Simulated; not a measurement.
# Sr2Ni2O4, B3LYP: a self-consistent calculation at fixed positions

Program: an electronic-structure code (development build), plane waves with its own PAW datasets. The cell is strained, with displaced atoms. It was generated, and needn't be a real material.

## Input

Lengths are in Å, energies in eV and positions fractional. Keys for the starting density, mixing and convergence are left out.

```yaml
crystal:
  lattice:
    - [3.556937, -0.013655, -0.005384]
    - [1.809665, -8.291039, -0.031112]
    - [0.005886, -0.013601, -3.828129]
  atoms:
    - { symbol: Sr, position: [0.331655, 0.324689, 0.764366] }
    - { symbol: Sr, position: [0.694526, 0.669234, 0.279906] }
    - { symbol: Ni, position: [0.075616, 0.878105, 0.697922] }
    - { symbol: Ni, position: [0.983382, 0.122732, 0.253891] }
    - { symbol: O, position: [0.923962, 0.107708, 0.770265] }
    - { symbol: O, position: [0.032619, 0.893139, 0.21072] }
    - { symbol: O, position: [0.156377, 0.661422, 0.745716] }
    - { symbol: O, position: [0.825967, 0.35243, 0.205416] }
kpoints:
  mp_grid: { grid: [3, 1, 3], shift: [0, 0, 0] }
magnetization:
  spin_polarized: false
scf:
  occupations: { method: fermi_dirac }
hamiltonian:
  pseudopotentials: { kind: paw }
  xc: b3lyp
basis:
  ecutwfc: 420
```

## Result

The hybrid ran on the mesh above. Its free energy and density were then corrected to a 5×2×5 mesh, by adding the change that a BLYP run showed between the two meshes.

- Free energy: -21086.7097 eV per cell, -2635.8387 eV per atom (its zero depends on the PAW datasets)
- Valence electrons: 80
- k-points at the start of the run: 5
- Spin: not polarised

Electrons near each atom are the smooth valence density's integral over a sphere (radii in Å: Sr 1.40, Ni 1.38, O 0.95). The spheres may overlap, only waves up to 11 Å⁻¹ are summed, and the values aren't ionic charges.

| Atom | Electrons |
|---|---|
| Sr 1 | 8.14 |
| Sr 2 | 8.12 |
| Ni 3 | 18.42 |
| Ni 4 | 18.19 |
| O 5 | 5.76 |
| O 6 | 5.75 |
| O 7 | 5.74 |
| O 8 | 5.70 |

Long-wave Fourier components of the smooth valence density, as its integral over the cell times exp(-iG·r), in electrons:

| h k l | d, Å | Re | Im |
|---|---|---|---|
| 0 1 0 | 8.284 | 19.0 | 0.05 |
| 0 2 0 | 4.142 | -7.65 | 0.05 |
| 0 0 1 | 3.828 | -2.54 | -0.39 |
| 0 1 1 | 3.484 | -14.6 | -5.22 |
| 1 1 0 | 3.483 | 31.7 | -3.06 |
| 1 0 0 | 3.472 | 36.6 | -3.13 |
| 0 1 -1 | 3.466 | 9.32 | -5.13 |
| 1 2 0 | 3.001 | 13.3 | -1.10 |
| 1 -1 0 | 2.980 | 17.7 | -3.54 |
| 0 2 1 | 2.821 | -16.2 | -2.14 |
| 0 2 -1 | 2.802 | 16.4 | -0.17 |
| 0 3 0 | 2.761 | -4.38 | -0.44 |
| 1 1 1 | 2.582 | -23.9 | 1.36 |
| 1 0 1 | 2.574 | 15.8 | -0.32 |

This state isn't known to be the ground state.
